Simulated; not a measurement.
# Li2Ta2Ge2O10, r2SCAN: a self-consistent calculation at fixed positions

Program: an electronic-structure code (development build), plane waves with its own PAW datasets. The cell is a slab in vacuum. It was generated, and needn't be a real material.

## Input

Lengths are in Å, energies in eV and positions fractional. Keys for the starting density, mixing and convergence are left out.

```yaml
crystal:
  lattice:
    - [5.585093, 0.0, 0.0]
    - [2.421384, -10.746055, 0.0]
    - [0.0, 0.0, 20.08198104]
  atoms:
    - { symbol: Li, position: [0.881463, 0.956919, 0.53452122] }
    - { symbol: Li, position: [0.539079, 0.402224, 0.55537628] }
    - { symbol: Ta, position: [0.208916, 0.67989, 0.54486238] }
    - { symbol: Ta, position: [0.071811, 0.390749, 0.45806256] }
    - { symbol: Ge, position: [0.68419, 0.687022, 0.43835541] }
    - { symbol: Ge, position: [0.457503, 0.094149, 0.47760631] }
    - { symbol: O, position: [0.192333, 0.848986, 0.57673499] }
    - { symbol: O, position: [0.225979, 0.504772, 0.51233849] }
    - { symbol: O, position: [0.753324, 0.059447, 0.44843337] }
    - { symbol: O, position: [0.527965, 0.008315, 0.55334073] }
    - { symbol: O, position: [0.383635, 0.722105, 0.46580034] }
    - { symbol: O, position: [0.893147, 0.349457, 0.5349449] }
    - { symbol: O, position: [0.882235, 0.745537, 0.49155812] }
    - { symbol: O, position: [0.7809, 0.52521, 0.42634227] }
    - { symbol: O, position: [0.253337, 0.034386, 0.42326502] }
    - { symbol: O, position: [0.360831, 0.255074, 0.48742166] }
kpoints:
  mp_grid: { grid: [4, 2, 1], shift: [0.0, 0.0, 0.0] }
magnetization:
  spin_polarized: false
scf:
  occupations: { method: fermi_dirac }
  lower_state_search: "off"
hamiltonian:
  pseudopotentials: { kind: paw }
  xc: r2scan
efield:
  axis: 3
  dipole_correction: true
basis:
  ecutwfc: 500
```

## Result

- Free energy: -34584.2708 eV per cell, -2161.5169 eV per atom (its zero depends on the PAW datasets)
- Energy extrapolated to zero smearing: -34584.0857 eV per cell
- Valence electrons: 120
- k-points at the start of the run: 6
- Spin: not polarised

Electrons near each atom are the smooth valence density's integral over a sphere (radii in Å: Li 1.40, Ta 1.40, Ge 1.40, O 0.95). The spheres may overlap, only waves up to 11 Å⁻¹ are summed, and the values aren't ionic charges.

| Atom | Electrons |
|---|---|
| Li 1 | 2.94 |
| Li 2 | 2.73 |
| Ta 3 | 11.30 |
| Ta 4 | 11.24 |
| Ge 5 | 14.31 |
| Ge 6 | 14.91 |
| O 7 | 5.55 |
| O 8 | 5.76 |
| O 9 | 5.60 |
| O 10 | 5.57 |
| O 11 | 5.77 |
| O 12 | 5.58 |
| O 13 | 5.70 |
| O 14 | 5.75 |
| O 15 | 5.47 |
| O 16 | 5.78 |

Long-wave Fourier components of the smooth valence density, as its integral over the cell times exp(-iG·r), in electrons:

| h k l | d, Å | Re | Im |
|---|---|---|---|
| 0 0 1 | 20.082 | -113 | -8.25 |
| 0 1 0 | 10.746 | -3.19 | 10.6 |
| 0 0 2 | 10.041 | 95.2 | 14.9 |
| 0 1 1 | 9.475 | 1.58 | -7.20 |
| 0 1 -1 | 9.475 | 5.01 | -11.0 |
| 0 1 2 | 7.337 | -0.55 | 2.01 |
| 0 1 -2 | 7.337 | -6.53 | 8.33 |
| 0 0 3 | 6.694 | -69.4 | -18.9 |
| 0 1 3 | 5.682 | 0.16 | 3.42 |
| 0 1 -3 | 5.682 | 7.33 | -3.09 |
| 1 0 0 | 5.449 | -6.29 | -8.89 |
| 0 2 0 | 5.373 | 0.46 | -14.1 |
| 1 1 0 | 5.358 | -23.2 | 0.46 |
| 1 0 1 | 5.258 | 13.4 | 10.9 |

This state isn't known to be the ground state.
